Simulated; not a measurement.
# ReO6YSr2, r2SCAN50: a self-consistent calculation at fixed positions

Program: an electronic-structure code (development build), plane waves with its own PAW datasets. The cell is strained, with displaced atoms. It was generated, and needn't be a real material.

## Input

Lengths are in Å, energies in eV and positions fractional. Keys for the starting density, mixing and convergence are left out.

```yaml
crystal:
  lattice:
    - [-0.116849, 4.321528, 4.087084]
    - [4.096037, -0.015059, 3.985294]
    - [4.098229, 4.221931, -0.017251]
  atoms:
    - { symbol: Re, position: [0.009321, 0.015568, 0.992658] }
    - { symbol: O, position: [0.745079, 0.24642, 0.256533] }
    - { symbol: O, position: [0.272903, 0.703214, 0.259864] }
    - { symbol: O, position: [0.230637, 0.77997, 0.748606] }
    - { symbol: O, position: [0.728671, 0.249677, 0.76565] }
    - { symbol: O, position: [0.267528, 0.222779, 0.757934] }
    - { symbol: O, position: [0.758514, 0.740736, 0.260091] }
    - { symbol: "Y", position: [0.504648, 0.516591, 0.478478] }
    - { symbol: Sr, position: [0.248186, 0.250316, 0.235798] }
    - { symbol: Sr, position: [0.774, 0.744589, 0.707524] }
kpoints:
  mp_grid: { grid: [2, 2, 2], shift: [0, 0, 0] }
magnetization:
  spin_polarized: false
scf:
  occupations: { method: fermi_dirac, width: 0.0807 }
hamiltonian:
  pseudopotentials: { kind: paw }
  xc: r2scan50
total_charge: -2
basis:
  ecutwfc: 500
```

## Result

The hybrid ran on the mesh above. Its free energy and density were then corrected to a 4×4×4 mesh, by adding the change that an r2SCAN run showed between the two meshes.

- Free energy: -25234.2105 eV per cell, -2523.4210 eV per atom (its zero depends on the PAW datasets)
- Valence electrons: 84
- k-points at the start of the run: 8
- Spin: not polarised

Electrons near each atom are the smooth valence density's integral over a sphere (radii in Å: Re 1.40, O 0.95, Y 1.40, Sr 1.40). The spheres may overlap, only waves up to 11 Å⁻¹ are summed, and the values aren't ionic charges.

| Atom | Electrons |
|---|---|
| Re 1 | 14.16 |
| O 2 | 5.86 |
| O 3 | 5.85 |
| O 4 | 5.83 |
| O 5 | 5.77 |
| O 6 | 5.90 |
| O 7 | 5.89 |
| Y 8 | 10.00 |
| Sr 9 | 7.97 |
| Sr 10 | 7.98 |

Long-wave Fourier components of the smooth valence density, as its integral over the cell times exp(-iG·r), in electrons:

| h k l | d, Å | Re | Im |
|---|---|---|---|
| 1 0 0 | 4.922 | 3.43 | -0.41 |
| 0 0 1 | 4.771 | 2.30 | -0.75 |
| 0 1 0 | 4.761 | 3.54 | -0.60 |
| 1 1 1 | 4.741 | 4.96 | -1.20 |
| 1 0 1 | 4.277 | 16.1 | -0.72 |
| 0 1 1 | 4.153 | 16.4 | -0.37 |
| 1 1 0 | 4.043 | 15.8 | -0.78 |
| 1 -1 0 | 3.020 | 14.1 | -1.98 |
| 2 1 1 | 2.968 | 13.3 | -0.11 |
| 1 1 2 | 2.941 | 12.3 | 2.63 |
| 1 0 -1 | 2.939 | 12.5 | -3.80 |
| 0 1 -1 | 2.910 | 12.7 | -8.01 |
| 1 2 1 | 2.856 | 12.1 | 1.01 |
| 2 0 1 | 2.600 | 4.57 | -0.83 |

This state isn't known to be the ground state.
